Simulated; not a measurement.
# KMgP3, r2SCAN: a self-consistent calculation at fixed positions

Program: an electronic-structure code (development build), plane waves with its own PAW datasets. The cell is a known structure type with other elements put in, at an estimated volume. It was generated, and needn't be a real material.

## Input

Lengths are in Å, energies in eV and positions fractional. Keys for the starting density, mixing and convergence are left out.

```yaml
crystal:
  lattice:
    - [4.334079, 0.0, 0.0]
    - [0.0, 4.334079, 0.0]
    - [0.0, 0.0, 4.334079]
  atoms:
    - { symbol: K, position: [0.5, 0.5, 0.5] }
    - { symbol: Mg, position: [0.0, 0.0, 0.0] }
    - { symbol: P, position: [0.5, 0.0, 0.0] }
    - { symbol: P, position: [0.0, 0.5, 0.0] }
    - { symbol: P, position: [0.0, 0.0, 0.5] }
kpoints:
  mp_grid: { grid: [4, 4, 4], shift: [0.0, 0.0, 0.0] }
magnetization:
  spin_polarized: false
scf:
  occupations: { method: fermi_dirac }
  lower_state_search: "off"
hamiltonian:
  pseudopotentials: { kind: paw }
  xc: r2scan
basis:
  ecutwfc: 500
```

## Result

- Free energy: -5741.3192 eV per cell, -1148.2638 eV per atom (its zero depends on the PAW datasets)
- Energy extrapolated to zero smearing: -5741.2736 eV per cell
- Valence electrons: 34
- k-points at the start of the run: 10
- Spin: not polarised

Electrons near each atom are the smooth valence density's integral over a sphere (radii in Å: K 1.40, Mg 1.40, P 1.39). The spheres may overlap, only waves up to 11 Å⁻¹ are summed, and the values aren't ionic charges.

| Atom | Electrons |
|---|---|
| K 1 | 8.03 |
| Mg 2 | 10.81 |
| P 3 | 4.51 |
| P 4 | 4.51 |
| P 5 | 4.51 |

Long-wave Fourier components of the smooth valence density, as its integral over the cell times exp(-iG·r), in electrons:

| h k l | d, Å | Re | Im |
|---|---|---|---|
| 0 0 1 | 4.334 | 4.79 | 0.00 |
| 0 1 0 | 4.334 | 4.79 | 0.00 |
| 1 0 0 | 4.334 | 4.79 | 0.00 |
| 0 1 1 | 3.065 | 10.5 | 0.00 |
| 0 1 -1 | 3.065 | 10.5 | 0.00 |
| 1 0 1 | 3.065 | 10.5 | 0.00 |
| 1 0 -1 | 3.065 | 10.5 | 0.00 |
| 1 1 0 | 3.065 | 10.5 | 0.00 |
| 1 -1 0 | 3.065 | 10.5 | 0.00 |
| 1 1 1 | 2.502 | -0.77 | 0.00 |
| 1 1 -1 | 2.502 | -0.77 | 0.00 |
| 1 -1 1 | 2.502 | -0.77 | 0.00 |
| 1 -1 -1 | 2.502 | -0.77 | 0.00 |
| 0 0 2 | 2.167 | 11.0 | 0.00 |

This state isn't known to be the ground state.
